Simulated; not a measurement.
# O8Ta2Lu2, a composed functional: a self-consistent calculation at fixed positions

Program: an electronic-structure code (development build), plane waves with its own PAW datasets. The cell is a slab in vacuum. It was generated, and needn't be a real material.

## Input

Lengths are in Å, energies in eV and positions fractional. Keys for the starting density, mixing and convergence are left out.

```yaml
crystal:
  lattice:
    - [5.067319, 0.0, 0.0]
    - [-0.053934, -5.403114, 0.0]
    - [0.0, 0.0, 21.71505411]
  atoms:
    - { symbol: O, position: [0.129591, 0.072024, 0.56963807] }
    - { symbol: O, position: [0.756805, 0.076482, 0.39143352] }
    - { symbol: O, position: [0.655753, 0.925544, 0.5159884] }
    - { symbol: O, position: [0.209989, 0.920894, 0.44658592] }
    - { symbol: O, position: [0.236954, 0.441824, 0.42037951] }
    - { symbol: O, position: [0.645803, 0.417529, 0.54099721] }
    - { symbol: O, position: [0.690326, 0.601381, 0.42002776] }
    - { symbol: O, position: [0.193179, 0.581218, 0.54249666] }
    - { symbol: Ta, position: [0.882364, 0.303212, 0.60442971] }
    - { symbol: Ta, position: [0.945487, 0.689491, 0.48051453] }
    - { symbol: Lu, position: [0.3882, 0.767439, 0.60856648] }
    - { symbol: Lu, position: [0.434152, 0.227573, 0.47941182] }
kpoints:
  mp_grid: { grid: [4, 4, 1], shift: [0.5, 0.5, 0.0] }
magnetization:
  spin_polarized: false
scf:
  occupations: { method: fermi_dirac }
  lower_state_search: "off"
hamiltonian:
  pseudopotentials: { kind: paw }
  xc: { exchange: r2scan, correlation: pbe }
efield:
  axis: 3
  dipole_correction: true
basis:
  ecutwfc: 500
```

## Result

- Free energy: -53911.2986 eV per cell, -4492.6082 eV per atom (its zero depends on the PAW datasets)
- Energy extrapolated to zero smearing: -53911.1016 eV per cell
- Valence electrons: 124
- k-points at the start of the run: 8
- Spin: not polarised

Electrons near each atom are the smooth valence density's integral over a sphere (radii in Å: O 0.95, Ta 1.40, Lu 1.40). The spheres may overlap, only waves up to 11 Å⁻¹ are summed, and the values aren't ionic charges.

| Atom | Electrons |
|---|---|
| O 1 | 5.71 |
| O 2 | 5.15 |
| O 3 | 5.70 |
| O 4 | 5.64 |
| O 5 | 5.49 |
| O 6 | 5.82 |
| O 7 | 5.53 |
| O 8 | 5.85 |
| Ta 9 | 11.11 |
| Ta 10 | 11.50 |
| Lu 11 | 22.83 |
| Lu 12 | 23.34 |

Long-wave Fourier components of the smooth valence density, as the integral over the cell of the density times exp(-iG·r), in electrons:

| h k l | d, Å | Re | Im |
|---|---|---|---|
| 0 0 1 | 21.715 | -110 | 13.2 |
| 0 0 2 | 10.857 | 74.7 | -18.2 |
| 0 0 3 | 7.238 | -33.0 | 12.0 |
| 0 0 4 | 5.429 | 0.39 | 1.98 |
| 0 1 0 | 5.403 | -1.15 | 1.32 |
| 0 1 1 | 5.243 | -7.36 | 0.46 |
| 0 1 -1 | 5.243 | 9.81 | 1.32 |
| 1 0 0 | 5.067 | -20.1 | -12.9 |
| 1 0 1 | 4.934 | 24.8 | 8.45 |
| 1 0 -1 | 4.934 | 11.4 | 15.0 |
| 0 1 2 | 4.837 | 11.9 | -6.08 |
| 0 1 -2 | 4.837 | -14.6 | -6.83 |
| 1 0 2 | 4.592 | -22.8 | -4.11 |
| 1 0 -2 | 4.592 | -3.43 | -12.6 |

This state isn't known to be the ground state.
